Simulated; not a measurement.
# TmS2Rb, PBE: a self-consistent calculation at fixed positions

Program: an electronic-structure code (development build), plane waves with its own PAW datasets. The cell matches entry 4030788 of the Crystallography Open Database, at 0.987 times its volume per atom.

## Input

Lengths are in Å, energies in eV and positions fractional. Keys for the starting density, mixing and convergence are left out.

```yaml
crystal:
  lattice:
    - [2.001139, 3.466072, 0.0]
    - [-2.001139, 3.466072, 0.0]
    - [-2.001139, 1.155354, 7.57911]
  atoms:
    - { symbol: Tm, position: [0.5, 0.0, 0.5] }
    - { symbol: S, position: [0.2305, 0.539, 0.6915] }
    - { symbol: S, position: [0.7695, 0.461, 0.3085] }
    - { symbol: Rb, position: [0.0, 0.0, 0.0] }
kpoints:
  mp_grid: { grid: [5, 5, 3], shift: [0.0, 0.0, 0.5] }
magnetization:
  spin_polarized: false
scf:
  occupations: { method: cold, width: 0.0155 }
  lower_state_search: "off"
hamiltonian:
  pseudopotentials: { kind: paw }
  xc: pbe
basis:
  ecutwfc: 420
```

## Result

- Free energy: -17989.0595 eV per cell, -4497.2649 eV per atom (its zero depends on the PAW datasets)
- Energy extrapolated to zero smearing: -17989.0607 eV per cell
- Valence electrons: 44
- k-points at the start of the run: 24
- Spin: not polarised

Electrons near each atom are the smooth valence density's integral over a sphere (radii in Å: Tm 1.40, S 1.32, Rb 1.40). The spheres may overlap, only waves up to 11 Å⁻¹ are summed, and the values aren't ionic charges.

| Atom | Electrons |
|---|---|
| Tm 1 | 20.81 |
| S 2 | 5.36 |
| S 3 | 5.36 |
| Rb 4 | 7.49 |

Long-wave Fourier components of the smooth valence density, as its integral over the cell times exp(-iG·r), in electrons:

| h k l | d, Å | Re | Im |
|---|---|---|---|
| 0 0 1 | 7.579 | -17.4 | 0.00 |
| 0 0 2 | 3.790 | 17.4 | 0.00 |
| 1 0 0 | 3.426 | -11.1 | 0.00 |
| 0 1 1 | 3.426 | -11.1 | 0.00 |
| 1 1 0 | 3.426 | -11.1 | 0.00 |
| 1 0 -1 | 3.315 | 15.2 | 0.00 |
| 1 1 1 | 3.315 | 15.2 | 0.00 |
| 0 1 0 | 3.315 | 15.2 | 0.00 |
| 1 0 1 | 2.959 | 24.3 | 0.00 |
| 1 1 -1 | 2.959 | 24.3 | 0.00 |
| 0 1 2 | 2.959 | 24.3 | 0.00 |
| 0 1 -1 | 2.757 | -8.63 | 0.00 |
| 1 0 -2 | 2.757 | -8.63 | 0.00 |
| 1 1 2 | 2.757 | -8.63 | 0.00 |

This state isn't known to be the ground state.
